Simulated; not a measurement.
# NbRu, PBEsol with spin-orbit coupling: a self-consistent calculation at fixed positions

Program: an electronic-structure code (development build), plane waves with its own PAW datasets. The cell is a known structure type with other elements put in, at an estimated volume. It was generated, and needn't be a real material.

## Input

Lengths are in Å, energies in eV and positions fractional. Keys for the starting density, mixing and convergence are left out.

```yaml
crystal:
  lattice:
    - [3.095896, 0.0, 0.0]
    - [0.0, 3.095896, 0.0]
    - [0.0, 0.0, 3.287286]
  atoms:
    - { symbol: Nb, position: [0.5, 0.5, 0.5] }
    - { symbol: Ru, position: [0.0, 0.0, 0.0] }
kpoints:
  mp_grid: { grid: [6, 6, 6], shift: [0.0, 0.0, 0.0] }
magnetization:
  noncollinear: true
  spin_orbit: true
scf:
  occupations: { method: fermi_dirac }
hamiltonian:
  pseudopotentials: { kind: paw_fr }
  xc: pbesol
basis:
  ecutwfc: 420
```

## Result

- Free energy: -10314.8316 eV per cell, -5157.4158 eV per atom (its zero depends on the PAW datasets)
- Energy extrapolated to zero smearing: -10314.7926 eV per cell
- Valence electrons: 29
- k-points at the start of the run: 40
- Spin: spinor wavefunctions, with every site's spin moment under 0.01 μB

Electrons near each atom are the smooth valence density's integral over a sphere (radii in Å: Nb 1.40, Ru 1.40). The spheres may overlap, only waves up to 11 Å⁻¹ are summed, and the values aren't ionic charges.

| Atom | Electrons |
|---|---|
| Nb 1 | 11.49 |
| Ru 2 | 15.34 |

Long-wave Fourier components of the smooth valence density, as its integral over the cell times exp(-iG·r), in electrons:

| h k l | d, Å | Re | Im |
|---|---|---|---|
| 0 0 1 | 3.287 | 2.99 | 0.00 |
| 0 1 0 | 3.096 | 2.93 | 0.00 |
| 1 0 0 | 3.096 | 2.93 | 0.00 |
| 0 1 1 | 2.254 | 11.4 | 0.00 |
| 0 1 -1 | 2.254 | 11.4 | 0.00 |
| 1 0 1 | 2.254 | 11.4 | 0.00 |
| 1 0 -1 | 2.254 | 11.4 | 0.00 |
| 1 1 0 | 2.189 | 10.9 | 0.00 |
| 1 -1 0 | 2.189 | 10.9 | 0.00 |
| 1 1 1 | 1.822 | 1.77 | 0.00 |
| 1 1 -1 | 1.822 | 1.77 | 0.00 |
| 1 -1 1 | 1.822 | 1.77 | 0.00 |
| 1 -1 -1 | 1.822 | 1.77 | 0.00 |
| 0 0 2 | 1.644 | 6.19 | 0.00 |

This state isn't known to be the ground state.
